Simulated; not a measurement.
# Br2F6K2Sb2, r2SCAN: a self-consistent calculation at fixed positions

Program: an electronic-structure code (development build), plane waves with its own PAW datasets. The cell is a known structure type with other elements put in, then strained and with its atoms displaced. It was generated, and needn't be a real material.

## Input

Lengths are in Å, energies in eV and positions fractional. Keys for the starting density, mixing and convergence are left out.

```yaml
crystal:
  lattice:
    - [7.650258, 0.013637, 0.00062]
    - [-1.034812, 4.306311, 0.009147]
    - [-3.016339, -2.391004, 8.010482]
  atoms:
    - { symbol: Br, position: [0.764723, 0.425656, 0.067669] }
    - { symbol: Br, position: [0.229259, 0.57464, 0.933822] }
    - { symbol: F, position: [0.442243, 0.415078, 0.325744] }
    - { symbol: F, position: [0.557442, 0.595231, 0.672965] }
    - { symbol: K, position: [0.692852, 0.022728, 0.350808] }
    - { symbol: K, position: [0.297657, 0.978519, 0.655079] }
    - { symbol: Sb, position: [0.159597, 0.294322, 0.201306] }
    - { symbol: Sb, position: [0.852503, 0.705044, 0.794904] }
    - { symbol: F, position: [0.109216, 0.294028, 0.416416] }
    - { symbol: F, position: [0.864335, 0.685197, 0.578758] }
    - { symbol: F, position: [0.224558, 0.761997, 0.296917] }
    - { symbol: F, position: [0.77155, 0.22913, 0.6987] }
kpoints:
  mp_grid: { grid: [3, 4, 3], shift: [0.0, 0.5, 0.0] }
magnetization:
  spin_polarized: false
scf:
  occupations: { method: fermi_dirac }
  lower_state_search: "off"
hamiltonian:
  pseudopotentials: { kind: paw }
  xc: r2scan
basis:
  ecutwfc: 500
```

## Result

- Free energy: -26538.0185 eV per cell, -2211.5015 eV per atom (its zero depends on the PAW datasets)
- Energy extrapolated to zero smearing: -26538.0185 eV per cell
- Valence electrons: 104
- k-points at the start of the run: 18
- Spin: not polarised

Electrons near each atom are the smooth valence density's integral over a sphere (radii in Å: Br 1.40, F 0.96, K 1.40, Sb 1.40). The spheres may overlap, only waves up to 11 Å⁻¹ are summed, and the values aren't ionic charges.

| Atom | Electrons |
|---|---|
| Br 1 | 6.08 |
| Br 2 | 6.10 |
| F 3 | 6.75 |
| F 4 | 6.72 |
| K 5 | 7.79 |
| K 6 | 7.78 |
| Sb 7 | 13.13 |
| Sb 8 | 13.16 |
| F 9 | 6.71 |
| F 10 | 6.76 |
| F 11 | 6.76 |
| F 12 | 6.75 |

Long-wave Fourier components of the smooth valence density, as its integral over the cell times exp(-iG·r), in electrons:

| h k l | d, Å | Re | Im |
|---|---|---|---|
| 0 0 1 | 8.016 | -12.3 | -0.06 |
| 1 0 0 | 6.824 | 10.1 | 0.19 |
| 1 0 -1 | 6.674 | 30.2 | -1.96 |
| 1 0 1 | 4.401 | -19.3 | -0.97 |
| 1 0 -2 | 4.281 | -1.84 | 0.62 |
| 0 1 -1 | 4.187 | 14.6 | -0.36 |
| 1 -1 0 | 4.168 | 8.34 | -0.13 |
| 0 1 0 | 4.132 | -14.6 | 0.04 |
| 0 0 2 | 4.008 | -26.3 | -0.44 |
| 1 -1 1 | 3.763 | 17.9 | -0.72 |
| 2 0 -1 | 3.719 | 20.6 | 0.08 |
| 1 -1 -1 | 3.635 | -24.1 | -0.10 |
| 2 0 0 | 3.412 | -24.2 | -0.52 |
| 1 1 -1 | 3.402 | -6.01 | 1.58 |

This state isn't known to be the ground state.
